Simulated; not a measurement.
# PtBr2Na4, r2SCAN +U: a self-consistent calculation at fixed positions

Program: an electronic-structure code (development build), plane waves with its own PAW datasets. The cell is a known structure type with other elements put in, at an estimated volume. It was generated, and needn't be a real material.

## Input

Lengths are in Å, energies in eV and positions fractional. Keys for the starting density, mixing and convergence are left out.

```yaml
crystal:
  lattice:
    - [0.0, 4.660874, 0.0]
    - [4.660874, 0.0, 0.0]
    - [2.330437, 2.330437, -7.684618]
  atoms:
    - { symbol: Pt, position: [0.0, 0.0, 0.0] }
    - { symbol: Br, position: [0.3481, 0.3481, 0.3038] }
    - { symbol: Br, position: [0.6519, 0.6519, 0.6962] }
    - { symbol: Na, position: [0.1519, 0.1519, 0.6962] }
    - { symbol: Na, position: [0.8481, 0.8481, 0.3038] }
    - { symbol: Na, position: [0.5, 0.0, 0.0] }
    - { symbol: Na, position: [0.0, 0.5, 0.0] }
kpoints:
  mp_grid: { grid: [4, 4, 3], shift: [0.0, 0.0, 0.0] }
magnetization:
  spin_polarized: false
scf:
  occupations: { method: fermi_dirac }
  lower_state_search: "off"
hamiltonian:
  pseudopotentials: { kind: paw }
  xc: r2scan
  hubbard:
    projectors: all-electron-ortho-atomic
    sites: [{ species: Br, l: p, u_eff: 2.37 }]
basis:
  ecutwfc: 500
```

## Result

- Free energy: -24080.0106 eV per cell, -3440.0015 eV per atom (its zero depends on the PAW datasets)
- Energy extrapolated to zero smearing: -24080.0106 eV per cell
- Valence electrons: 68
- k-points at the start of the run: 17
- Spin: not polarised

Electrons near each atom are the smooth valence density's integral over a sphere (radii in Å: Pt 1.40, Br 1.40, Na 1.40). The spheres may overlap, only waves up to 11 Å⁻¹ are summed, and the values aren't ionic charges.

| Atom | Electrons |
|---|---|
| Pt 1 | 17.48 |
| Br 2 | 6.13 |
| Br 3 | 6.13 |
| Na 4 | 8.46 |
| Na 5 | 8.46 |
| Na 6 | 8.80 |
| Na 7 | 8.80 |

Eigenvalues of the Hubbard occupation matrices (for one spin):

- Br 2 4p: 0.96 0.96 0.96
- Br 3 4p: 0.96 0.96 0.96

Long-wave Fourier components of the smooth valence density, as its integral over the cell times exp(-iG·r), in electrons:

| h k l | d, Å | Re | Im |
|---|---|---|---|
| 0 0 1 | 7.685 | 23.9 | 0.00 |
| 0 1 0 | 4.460 | 17.7 | 0.00 |
| 0 1 1 | 4.460 | 17.7 | 0.00 |
| 1 0 0 | 4.460 | 17.7 | 0.00 |
| 1 0 1 | 4.460 | 17.7 | 0.00 |
| 0 0 2 | 3.842 | 10.1 | 0.00 |
| 0 1 2 | 3.448 | 6.16 | 0.00 |
| 0 1 -1 | 3.448 | 6.16 | 0.00 |
| 1 0 2 | 3.448 | 6.16 | 0.00 |
| 1 0 -1 | 3.448 | 6.16 | 0.00 |
| 1 1 1 | 3.296 | 18.9 | 0.00 |
| 1 -1 0 | 3.296 | 18.9 | 0.00 |
| 1 1 0 | 3.029 | -8.52 | 0.00 |
| 1 1 2 | 3.029 | -8.52 | 0.00 |

This state isn't known to be the ground state.
